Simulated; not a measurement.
# V2As2, r2SCAN +U: a self-consistent calculation at fixed positions

Program: an electronic-structure code (development build), plane waves with its own PAW datasets. The cell is a known structure type with other elements put in, at an estimated volume. It was generated, and needn't be a real material.

## Input

Lengths are in Å, energies in eV and positions fractional. Keys for the starting density, mixing and convergence are left out.

```yaml
crystal:
  lattice:
    - [5.12275639, 2.5613782, 2.5613782]
    - [2.5613782, 5.12275639, 2.5613782]
    - [2.5613782, 2.5613782, 5.12275639]
  atoms:
    - { symbol: V, position: [0.0, 0.0, 0.0], spin: 2.0 }
    - { symbol: V, position: [0.5, 0.5, 0.5], spin: -2.0 }
    - { symbol: As, position: [0.25, 0.25, 0.25] }
    - { symbol: As, position: [0.75, 0.75, 0.75] }
kpoints:
  mp_grid: { grid: [6, 6, 6], shift: [0.0, 0.0, 0.0] }
magnetization:
  spin_polarized: true
scf:
  occupations: { method: gaussian, width: 0.0251 }
hamiltonian:
  pseudopotentials: { kind: paw }
  xc: r2scan
  hubbard:
    projectors: all-electron-ortho-atomic
    sites: [{ species: V, l: d, u_eff: 3.51 }]
basis:
  ecutwfc: 500
```

## Result

- Free energy: -15560.2206 eV per cell, -3890.0552 eV per atom (its zero depends on the PAW datasets)
- Energy extrapolated to zero smearing: -15560.2202 eV per cell
- Valence electrons: 56
- k-points at the start of the run: 112 (the crystal's symmetry wasn't imposed)
- Spin: collinear
- Total spin moment of the cell: about 0.7 μB

Electrons near each atom are the smooth valence density's integral over a sphere (radii in Å: V 1.40, As 1.40). The spheres may overlap, only waves up to 11 Å⁻¹ are summed, and the values aren't ionic charges. The spin moments are the program's own, from other spheres that don't overlap.

| Atom | Electrons | Spin moment, μB |
|---|---|---|
| V 1 | 12.18 | 2.51 |
| V 2 | 12.11 | -2.12 |
| As 3 | 14.44 | 0.04 |
| As 4 | 14.44 | 0.04 |

Long-wave Fourier components of the smooth valence density, as the integral over the cell of the density times exp(-iG·r), in electrons:

| h k l | d, Å | Re | Im |
|---|---|---|---|
| 1 1 1 | 5.915 | 0.04 | 0.00 |
| 0 0 1 | 3.089 | 0.05 | 0.00 |
| 0 1 0 | 3.089 | 0.05 | 0.00 |
| 1 0 0 | 3.089 | 0.07 | 0.00 |
| 2 2 2 | 2.958 | -3.54 | 0.00 |
| 0 1 1 | 2.958 | -3.54 | 0.00 |
| 1 0 1 | 2.958 | -3.56 | 0.00 |
| 1 1 0 | 2.958 | -3.56 | 0.00 |
| 1 1 2 | 2.561 | 32.7 | 0.00 |
| 1 2 1 | 2.561 | 32.7 | 0.00 |
| 2 1 1 | 2.561 | 32.6 | 0.00 |
| 2 2 1 | 2.350 | 0.12 | 0.00 |
| 1 2 2 | 2.350 | 0.03 | 0.00 |
| 2 1 2 | 2.350 | 0.12 | 0.00 |

This state isn't known to be the ground state.
